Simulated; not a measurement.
# Se4Ho2, PBEsol with spin-orbit coupling: a self-consistent calculation at fixed positions

Program: an electronic-structure code (development build), plane waves with its own PAW datasets. The cell is a known structure type with other elements put in, at an estimated volume. It was generated, and needn't be a real material.

## Input

Lengths are in Å, energies in eV and positions fractional. Keys for the starting density, mixing and convergence are left out.

```yaml
crystal:
  lattice:
    - [4.114285, 0.0, 0.0]
    - [0.0, 4.114285, 0.0]
    - [0.0, 0.0, 8.40636]
  atoms:
    - { symbol: Se, position: [0.0, 0.0, 0.0] }
    - { symbol: Se, position: [0.5, 0.5, 0.0] }
    - { symbol: Se, position: [0.5, 0.0, 0.63] }
    - { symbol: Se, position: [0.0, 0.5, 0.37] }
    - { symbol: Ho, position: [0.5, 0.0, 0.27], spin: 4, spin_axis: [0.44721, 0.0, 0.89443] }
    - { symbol: Ho, position: [0.0, 0.5, 0.73], spin: 4, spin_axis: [0.44721, 0.0, -0.89443] }
kpoints:
  mp_grid: { grid: [5, 5, 2], shift: [0.0, 0.0, 0.5] }
magnetization:
  noncollinear: true
  spin_orbit: true
scf:
  occupations: { method: fermi_dirac, width: 0.0851 }
hamiltonian:
  pseudopotentials: { kind: paw_fr }
  xc: pbesol
basis:
  ecutwfc: 420
```

## Result

- Free energy: -44148.2005 eV per cell, -7358.0334 eV per atom (its zero depends on the PAW datasets)
- Energy extrapolated to zero smearing: -44148.1329 eV per cell
- Valence electrons: 106
- k-points at the start of the run: 13
- Spin: spinor wavefunctions
- Total spin moment of the cell: about (5.8, 0.0, 0.0) μB

Electrons near each atom are the smooth valence density's integral over a sphere (radii in Å: Se 1.40, Ho 1.40). The spheres may overlap, only waves up to 11 Å⁻¹ are summed, and the values aren't ionic charges. The spin moments are the program's own, under a smooth weight round each atom that overlaps its neighbours', so an atom can show some of a neighbour's spin and they needn't add up to the total.

| Atom | Electrons | Spin moment (x, y, z), μB |
|---|---|---|
| Se 1 | 14.90 | 0.01, 0.00, 0.00 |
| Se 2 | 14.90 | 0.01, 0.00, 0.00 |
| Se 3 | 15.01 | 0.03, 0.00, -0.01 |
| Se 4 | 15.01 | 0.03, 0.00, 0.01 |
| Ho 5 | 18.77 | 2.73, 0.00, 1.98 |
| Ho 6 | 18.77 | 2.73, 0.00, -1.98 |

Long-wave Fourier components of the smooth valence density, as its integral over the cell times exp(-iG·r), in electrons:

| h k l | d, Å | Re | Im |
|---|---|---|---|
| 0 0 1 | 8.406 | 4.52 | 0.00 |
| 0 0 2 | 4.203 | -7.26 | 0.00 |
| 0 1 1 | 3.695 | 0.00 | -12.3 |
| 0 1 -1 | 3.695 | 0.00 | 12.3 |
| 1 0 1 | 3.695 | 0.00 | 12.3 |
| 1 0 -1 | 3.695 | 0.00 | -12.3 |
| 0 1 2 | 2.940 | 0.00 | -14.9 |
| 0 1 -2 | 2.940 | 0.00 | 14.9 |
| 1 0 2 | 2.940 | 0.00 | 14.9 |
| 1 0 -2 | 2.940 | 0.00 | -14.9 |
| 1 1 0 | 2.909 | -26.4 | 0.00 |
| 1 -1 0 | 2.909 | -26.4 | 0.00 |
| 0 0 3 | 2.802 | 45.9 | 0.00 |
| 1 1 1 | 2.749 | 37.7 | 0.00 |

This state isn't known to be the ground state. An open f shell has many self-consistent states, and a run often ends in a higher one.
